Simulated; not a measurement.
# SSe, HSE06: a self-consistent calculation at fixed positions

Program: an electronic-structure code (development build), plane waves with its own PAW datasets. The cell is a known structure type with other elements put in, at an estimated volume. It was generated, and needn't be a real material.

## Input

Lengths are in Å, energies in eV and positions fractional. Keys for the starting density, mixing and convergence are left out.

```yaml
crystal:
  lattice:
    - [0.0, 2.809566, 2.809566]
    - [2.809566, 0.0, 2.809566]
    - [2.809566, 2.809566, 0.0]
  atoms:
    - { symbol: S, position: [0.0, 0.0, 0.0] }
    - { symbol: Se, position: [0.25, 0.25, 0.25] }
kpoints:
  mp_grid: { grid: [3, 3, 3], shift: [0, 0, 0] }
magnetization:
  spin_polarized: false
scf:
  occupations: { method: methfessel_paxton, width: 0.1539 }
hamiltonian:
  pseudopotentials: { kind: paw }
  xc: hse06
basis:
  ecutwfc: 420
```

## Result

The hybrid ran on the mesh above. Its free energy and density were then corrected to a 6×6×6 mesh, by adding the change that a PBE run showed between the two meshes.

- Free energy: -6370.5973 eV per cell, -3185.2987 eV per atom (its zero depends on the PAW datasets)
- Valence electrons: 22
- k-points at the start of the run: 4
- Spin: not polarised

Electrons near each atom are the smooth valence density's integral over a sphere (radii in Å: S 1.32, Se 1.40). The spheres may overlap, only waves up to 11 Å⁻¹ are summed, and the values aren't ionic charges.

| Atom | Electrons |
|---|---|
| S 1 | 5.30 |
| Se 2 | 14.93 |

Long-wave Fourier components of the smooth valence density, as its integral over the cell times exp(-iG·r), in electrons:

| h k l | d, Å | Re | Im |
|---|---|---|---|
| 0 0 1 | 3.244 | 2.86 | -11.3 |
| 0 1 0 | 3.244 | 2.86 | -11.3 |
| 1 0 0 | 3.244 | 2.86 | -11.3 |
| 1 1 1 | 3.244 | 2.86 | 11.3 |
| 0 1 1 | 2.810 | -8.08 | 0.00 |
| 1 0 1 | 2.810 | -8.08 | 0.00 |
| 1 1 0 | 2.810 | -8.08 | 0.00 |
| 1 2 1 | 1.987 | 8.51 | 0.00 |
| 2 1 1 | 1.987 | 8.51 | 0.00 |
| 0 1 -1 | 1.987 | 8.51 | 0.00 |
| 1 0 -1 | 1.987 | 8.51 | 0.00 |
| 1 1 2 | 1.987 | 8.51 | 0.00 |
| 1 -1 0 | 1.987 | 8.51 | 0.00 |
| 1 1 -1 | 1.694 | 0.25 | -6.53 |

This state isn't known to be the ground state.
